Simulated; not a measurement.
# DyAg2In, a composed functional: a self-consistent calculation at fixed positions

Program: an electronic-structure code (development build), plane waves with its own PAW datasets. The cell matches entry 1509789 of the Crystallography Open Database, at 1.062 times its volume per atom.

## Input

Lengths are in Å, energies in eV and positions fractional. Keys for the starting density, mixing and convergence are left out.

```yaml
crystal:
  lattice:
    - [0.0, 3.504513, 3.504513]
    - [3.504513, 0.0, 3.504513]
    - [3.504513, 3.504513, 0.0]
  atoms:
    - { symbol: Dy, position: [0.0, 0.0, 0.0] }
    - { symbol: Ag, position: [0.25, 0.25, 0.25] }
    - { symbol: Ag, position: [0.75, 0.75, 0.75] }
    - { symbol: In, position: [0.5, 0.5, 0.5] }
kpoints:
  mp_grid: { grid: [3, 3, 3], shift: [0, 0, 0] }
magnetization:
  spin_polarized: false
scf:
  occupations: { method: fermi_dirac, width: 0.014 }
hamiltonian:
  pseudopotentials: { kind: paw }
  xc: { preset: r2scan0, exx: 0.153 }
basis:
  ecutwfc: 500
```

## Result

The hybrid ran on the mesh above. Its free energy and density were then corrected to a 5×5×5 mesh, by adding the change that an r2SCAN run showed between the two meshes.

- Free energy: -31430.0928 eV per cell, -7857.5232 eV per atom (its zero depends on the PAW datasets)
- Valence electrons: 71
- Spin: not polarised

Electrons near each atom are the smooth valence density's integral over a sphere (radii in Å: Dy 1.40, Ag 1.40, In 1.40). The spheres may overlap, only waves up to 11 Å⁻¹ are summed, and the values aren't ionic charges.

| Atom | Electrons |
|---|---|
| Dy 1 | 17.89 |
| Ag 2 | 18.13 |
| Ag 3 | 18.13 |
| In 4 | 11.45 |

Long-wave Fourier components of the smooth valence density, as its integral over the cell times exp(-iG·r), in electrons:

| h k l | d, Å | Re | Im |
|---|---|---|---|
| 0 0 1 | 4.047 | 5.66 | 0.00 |
| 0 1 0 | 4.047 | 5.66 | 0.00 |
| 1 0 0 | 4.047 | 5.66 | 0.00 |
| 1 1 1 | 4.047 | 5.66 | 0.00 |
| 0 1 1 | 3.505 | -5.44 | 0.00 |
| 1 0 1 | 3.505 | -5.44 | 0.00 |
| 1 1 0 | 3.505 | -5.43 | 0.00 |
| 0 1 -1 | 2.478 | 38.6 | 0.00 |
| 1 0 -1 | 2.478 | 38.6 | 0.00 |
| 1 1 2 | 2.478 | 38.5 | 0.00 |
| 1 2 1 | 2.478 | 38.6 | 0.00 |
| 1 -1 0 | 2.478 | 38.5 | 0.00 |
| 2 1 1 | 2.478 | 38.6 | 0.00 |
| 0 1 2 | 2.113 | 4.24 | 0.00 |

This state isn't known to be the ground state.
